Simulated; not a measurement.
# Ti6Al2, PBE: a self-consistent calculation at fixed positions

Program: an electronic-structure code (development build), plane waves with its own PAW datasets. The cell is a slab in vacuum. It was generated, and needn't be a real material.

## Input

Lengths are in Å, energies in eV and positions fractional. Keys for the starting density, mixing and convergence are left out.

```yaml
crystal:
  lattice:
    - [5.742966, 0.0, 0.0]
    - [2.920803, 6.725072, 0.0]
    - [0.0, 0.0, 14.52737]
  atoms:
    - { symbol: Ti, position: [0.46746, 0.489827, 0.206577] }
    - { symbol: Ti, position: [0.238058, 0.586974, 0.039768] }
    - { symbol: Ti, position: [0.011218, 0.47046, 0.199201] }
    - { symbol: Ti, position: [0.833601, 0.883514, 0.148898] }
    - { symbol: Ti, position: [0.897541, 0.189176, 0.091648] }
    - { symbol: Ti, position: [0.292678, 0.886213, 0.162219] }
    - { symbol: Al, position: [0.426594, 0.156216, 0.06718] }
    - { symbol: Al, position: [0.684327, 0.622163, 0.032403] }
kpoints:
  mp_grid: { grid: [4, 3, 1], shift: [0.5, 0.0, 0.0] }
magnetization:
  spin_polarized: false
scf:
  occupations: { method: fermi_dirac }
  lower_state_search: "off"
hamiltonian:
  pseudopotentials: { kind: paw }
  xc: pbe
basis:
  ecutwfc: 420
```

## Result

- Free energy: -16064.4795 eV per cell, -2008.0599 eV per atom (its zero depends on the PAW datasets)
- Energy extrapolated to zero smearing: -16064.2207 eV per cell
- Valence electrons: 78
- k-points at the start of the run: 6
- Spin: not polarised

Electrons near each atom are the smooth valence density's integral over a sphere (radii in Å: Ti 1.40, Al 1.40). The spheres may overlap, only waves up to 11 Å⁻¹ are summed, and the values aren't ionic charges.

| Atom | Electrons |
|---|---|
| Ti 1 | 10.71 |
| Ti 2 | 10.69 |
| Ti 3 | 10.67 |
| Ti 4 | 10.84 |
| Ti 5 | 10.77 |
| Ti 6 | 10.80 |
| Al 7 | 1.98 |
| Al 8 | 1.91 |

Long-wave Fourier components of the smooth valence density, as its integral over the cell times exp(-iG·r), in electrons:

| h k l | d, Å | Re | Im |
|---|---|---|---|
| 0 0 1 | 14.527 | 46.4 | -52.7 |
| 0 0 2 | 7.264 | -8.43 | -50.1 |
| 0 1 0 | 6.725 | -10.4 | 6.87 |
| 0 1 1 | 6.103 | 1.62 | 10.5 |
| 0 1 -1 | 6.103 | -7.75 | -2.75 |
| 1 1 0 | 5.296 | 12.9 | 5.18 |
| 1 0 0 | 5.268 | 8.95 | -6.72 |
| 1 1 1 | 4.975 | 11.1 | -2.17 |
| 1 1 -1 | 4.975 | 8.75 | 11.6 |
| 1 0 1 | 4.952 | 4.11 | -9.86 |
| 1 0 -1 | 4.952 | 10.2 | 1.26 |
| 0 1 2 | 4.935 | 8.34 | -3.86 |
| 0 1 -2 | 4.935 | 0.09 | 0.12 |
| 0 0 3 | 4.843 | -26.8 | -11.0 |

This state isn't known to be the ground state.
